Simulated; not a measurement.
# O6F2Be4B2, r2SCAN: a self-consistent calculation at fixed positions

Program: an electronic-structure code (development build), plane waves with its own PAW datasets. The cell is strained, with displaced atoms. It was generated, and needn't be a real material.

## Input

Lengths are in Å, energies in eV and positions fractional. Keys for the starting density, mixing and convergence are left out.

```yaml
crystal:
  lattice:
    - [3.918033, 2.29627, 0.064299]
    - [3.908183, -2.279213, 0.103516]
    - [2.419689, 0.079133, -8.15298]
  atoms:
    - { symbol: O, position: [0.059588, 0.930976, 0.256969] }
    - { symbol: O, position: [0.961526, 0.077848, 0.753773] }
    - { symbol: F, position: [0.500456, 0.9963, 0.006478] }
    - { symbol: F, position: [0.997591, 0.488985, 0.494159] }
    - { symbol: Be, position: [0.413561, 0.937196, 0.182342] }
    - { symbol: Be, position: [0.074091, 0.531065, 0.324065] }
    - { symbol: Be, position: [0.518006, 0.088699, 0.814097] }
    - { symbol: Be, position: [0.920751, 0.468382, 0.677733] }
    - { symbol: B, position: [0.745896, 0.265627, 0.238657] }
    - { symbol: B, position: [0.231397, 0.760417, 0.760234] }
    - { symbol: O, position: [0.503536, 0.770518, 0.758333] }
    - { symbol: O, position: [0.265258, 0.446032, 0.744442] }
    - { symbol: O, position: [0.445197, 0.253417, 0.249777] }
    - { symbol: O, position: [0.725305, 0.594456, 0.248201] }
kpoints:
  mp_grid: { grid: [5, 5, 3], shift: [0.0, 0.0, 0.0] }
magnetization:
  spin_polarized: false
scf:
  occupations: { method: fermi_dirac }
  lower_state_search: "off"
hamiltonian:
  pseudopotentials: { kind: paw }
  xc: r2scan
basis:
  ecutwfc: 500
```

## Result

- Free energy: -5735.4214 eV per cell, -409.6730 eV per atom (its zero depends on the PAW datasets)
- Energy extrapolated to zero smearing: -5735.4214 eV per cell
- Valence electrons: 64
- k-points at the start of the run: 38
- Spin: not polarised

Electrons near each atom are the smooth valence density's integral over a sphere (radii in Å: O 0.95, F 0.96, Be 1.31, B 1.15). The spheres may overlap, only waves up to 11 Å⁻¹ are summed, and the values aren't ionic charges.

| Atom | Electrons |
|---|---|
| O 1 | 5.91 |
| O 2 | 5.97 |
| F 3 | 6.88 |
| F 4 | 6.91 |
| Be 5 | 5.34 |
| Be 6 | 5.23 |
| Be 7 | 4.27 |
| Be 8 | 4.11 |
| B 9 | 4.53 |
| B 10 | 5.95 |
| O 11 | 6.11 |
| O 12 | 6.02 |
| O 13 | 6.01 |
| O 14 | 5.93 |

Long-wave Fourier components of the smooth valence density, as the integral over the cell of the density times exp(-iG·r), in electrons:

| h k l | d, Å | Re | Im |
|---|---|---|---|
| 0 0 1 | 8.202 | 0.29 | -0.56 |
| 0 0 2 | 4.101 | -24.7 | 0.69 |
| 0 1 0 | 3.914 | 0.54 | 0.52 |
| 1 0 0 | 3.912 | -1.47 | -2.57 |
| 1 1 1 | 3.835 | 1.68 | 1.87 |
| 1 1 0 | 3.775 | -6.95 | -1.68 |
| 1 0 1 | 3.759 | -6.38 | 0.53 |
| 0 1 1 | 3.712 | 10.1 | 0.98 |
| 0 1 -1 | 3.376 | 15.4 | 0.49 |
| 1 0 -1 | 3.339 | -19.5 | -0.15 |
| 1 1 2 | 3.235 | -17.1 | 0.92 |
| 1 1 -1 | 3.130 | -1.46 | -2.11 |
| 1 0 2 | 3.073 | 1.59 | 3.39 |
| 0 1 2 | 3.021 | -1.19 | -0.88 |

This state isn't known to be the ground state.
